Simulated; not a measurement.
# Ca4Pd3Ge6InSc2, a composed functional: a self-consistent calculation at fixed positions

Program: an electronic-structure code (development build), plane waves with its own PAW datasets. The cell is a stack of two films. It was generated, and needn't be a real material.

## Input

Lengths are in Å, energies in eV and positions fractional. Keys for the starting density, mixing and convergence are left out.

```yaml
crystal:
  lattice:
    - [8.108733, 0.244513, 0.037641]
    - [-0.11789, -3.842727, 0.052436]
    - [0.060809, -0.175692, 13.071673]
  atoms:
    - { symbol: Ca, position: [0.499656, 0.795368, 0.299845] }
    - { symbol: Ca, position: [0.001588, 0.251807, 0.299419] }
    - { symbol: Ca, position: [0.751103, 0.280939, 0.645224] }
    - { symbol: Ca, position: [0.269952, 0.243285, 0.656119] }
    - { symbol: Pd, position: [0.016813, 0.269143, 0.538038] }
    - { symbol: Pd, position: [0.001489, 0.292872, 0.053478] }
    - { symbol: Ge, position: [0.740753, 0.300331, 0.416652] }
    - { symbol: Ge, position: [0.507168, 0.336743, 0.536029] }
    - { symbol: Ge, position: [0.253199, 0.304682, 0.409462] }
    - { symbol: Ge, position: [0.261574, 0.31597, 0.172802] }
    - { symbol: Ge, position: [0.48584, 0.32441, 0.057763] }
    - { symbol: Ge, position: [0.767099, 0.293826, 0.175581] }
    - { symbol: In, position: [0.848404, 0.28202, 0.908822] }
    - { symbol: Pd, position: [0.336479, 0.358305, 0.91502] }
    - { symbol: Sc, position: [0.552713, 0.811815, 0.812299] }
    - { symbol: Sc, position: [0.099234, 0.814244, 0.821329] }
kpoints:
  mp_grid: { grid: [3, 5, 2], shift: [0.0, 0.5, 0.5] }
magnetization:
  spin_polarized: false
scf:
  occupations: { method: fermi_dirac, width: 0.0452 }
  lower_state_search: "off"
hamiltonian:
  pseudopotentials: { kind: paw }
  xc: { exchange: r2scan, correlation: pbesol }
basis:
  ecutwfc: 500
```

## Result

- Free energy: -64036.3240 eV per cell, -4002.2702 eV per atom (its zero depends on the PAW datasets)
- Energy extrapolated to zero smearing: -64036.2869 eV per cell
- Valence electrons: 213
- k-points at the start of the run: 15
- Spin: not polarised

Electrons near each atom are the smooth valence density's integral over a sphere (radii in Å: Ca 1.40, Pd 1.40, Ge 1.40, In 1.40, Sc 1.40). The spheres may overlap, only waves up to 11 Å⁻¹ are summed, and the values aren't ionic charges.

| Atom | Electrons |
|---|---|
| Ca 1 | 8.42 |
| Ca 2 | 8.79 |
| Ca 3 | 8.66 |
| Ca 4 | 8.66 |
| Pd 5 | 17.31 |
| Pd 6 | 17.43 |
| Ge 7 | 12.96 |
| Ge 8 | 13.12 |
| Ge 9 | 12.94 |
| Ge 10 | 12.94 |
| Ge 11 | 13.02 |
| Ge 12 | 12.83 |
| In 13 | 11.67 |
| Pd 14 | 17.35 |
| Sc 15 | 9.28 |
| Sc 16 | 9.29 |

Long-wave Fourier components of the smooth valence density, as its integral over the cell times exp(-iG·r), in electrons:

| h k l | d, Å | Re | Im |
|---|---|---|---|
| 0 0 1 | 13.068 | 5.36 | -9.56 |
| 1 0 0 | 8.097 | 2.73 | -10.0 |
| 1 0 1 | 6.916 | 3.94 | -9.38 |
| 1 0 -1 | 6.851 | -3.83 | -3.79 |
| 0 0 2 | 6.534 | 26.2 | 2.64 |
| 1 0 2 | 5.111 | 10.6 | -7.16 |
| 1 0 -2 | 5.059 | 0.43 | 3.64 |
| 0 0 3 | 4.356 | -20.2 | 6.70 |
| 2 0 0 | 4.048 | 4.75 | 12.1 |
| 2 0 1 | 3.879 | 9.69 | 27.3 |
| 2 0 -1 | 3.856 | 4.20 | 12.6 |
| 1 0 3 | 3.853 | 1.68 | -0.01 |
| 0 1 0 | 3.836 | -34.4 | -107 |
| 1 0 -3 | 3.819 | -2.93 | -0.65 |

This state isn't known to be the ground state.
